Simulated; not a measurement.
# Cl2Y2, PBE: a self-consistent calculation at fixed positions

Program: an electronic-structure code (development build), plane waves with its own PAW datasets. The cell is strained, with displaced atoms. It was generated, and needn't be a real material.

## Input

Lengths are in Å, energies in eV and positions fractional. Keys for the starting density, mixing and convergence are left out.

```yaml
crystal:
  lattice:
    - [3.88719, -0.030022, -0.005184]
    - [-1.969595, 3.363544, 0.020866]
    - [0.004658, -2.180755, 9.349592]
  atoms:
    - { symbol: Cl, position: [0.383903, 0.777283, 0.175168] }
    - { symbol: Cl, position: [0.643216, 0.246304, 0.837764] }
    - { symbol: "Y", position: [0.217778, 0.431766, 0.649005] }
    - { symbol: "Y", position: [0.807418, 0.564695, 0.363623] }
kpoints:
  mp_grid: { grid: [5, 6, 2], shift: [0.0, 0.0, 0.0] }
magnetization:
  spin_polarized: false
scf:
  occupations: { method: fermi_dirac }
  lower_state_search: "off"
hamiltonian:
  pseudopotentials: { kind: paw }
  xc: pbe
basis:
  ecutwfc: 420
```

## Result

- Free energy: -9862.1890 eV per cell, -2465.5472 eV per atom (its zero depends on the PAW datasets)
- Energy extrapolated to zero smearing: -9862.0928 eV per cell
- Valence electrons: 36
- k-points at the start of the run: 32
- Spin: not polarised

Electrons near each atom are the smooth valence density's integral over a sphere (radii in Å: Cl 1.28, Y 1.40). The spheres may overlap, only waves up to 11 Å⁻¹ are summed, and the values aren't ionic charges.

| Atom | Electrons |
|---|---|
| Cl 1 | 6.22 |
| Cl 2 | 6.22 |
| Y 3 | 8.77 |
| Y 4 | 8.77 |

Long-wave Fourier components of the smooth valence density, as its integral over the cell times exp(-iG·r), in electrons:

| h k l | d, Å | Re | Im |
|---|---|---|---|
| 0 0 1 | 9.361 | -6.07 | 0.23 |
| 0 0 2 | 4.681 | -8.54 | 0.69 |
| 1 -1 0 | 3.363 | -4.83 | -0.07 |
| 0 1 -1 | 3.320 | -3.63 | 0.37 |
| 1 0 0 | 3.317 | -2.23 | 0.21 |
| 1 -1 1 | 3.284 | -8.52 | 1.21 |
| 0 1 0 | 3.265 | -9.57 | -0.18 |
| 1 0 -1 | 3.246 | -8.04 | 0.30 |
| 0 0 3 | 3.120 | 2.28 | -0.25 |
| 1 -1 -1 | 3.058 | 0.64 | -0.57 |
| 1 0 1 | 3.019 | -0.86 | 0.15 |
| 0 1 -2 | 3.009 | -0.14 | 0.53 |
| 0 1 1 | 2.890 | 14.9 | -0.96 |
| 1 -1 2 | 2.889 | 15.4 | -2.14 |

This state isn't known to be the ground state.
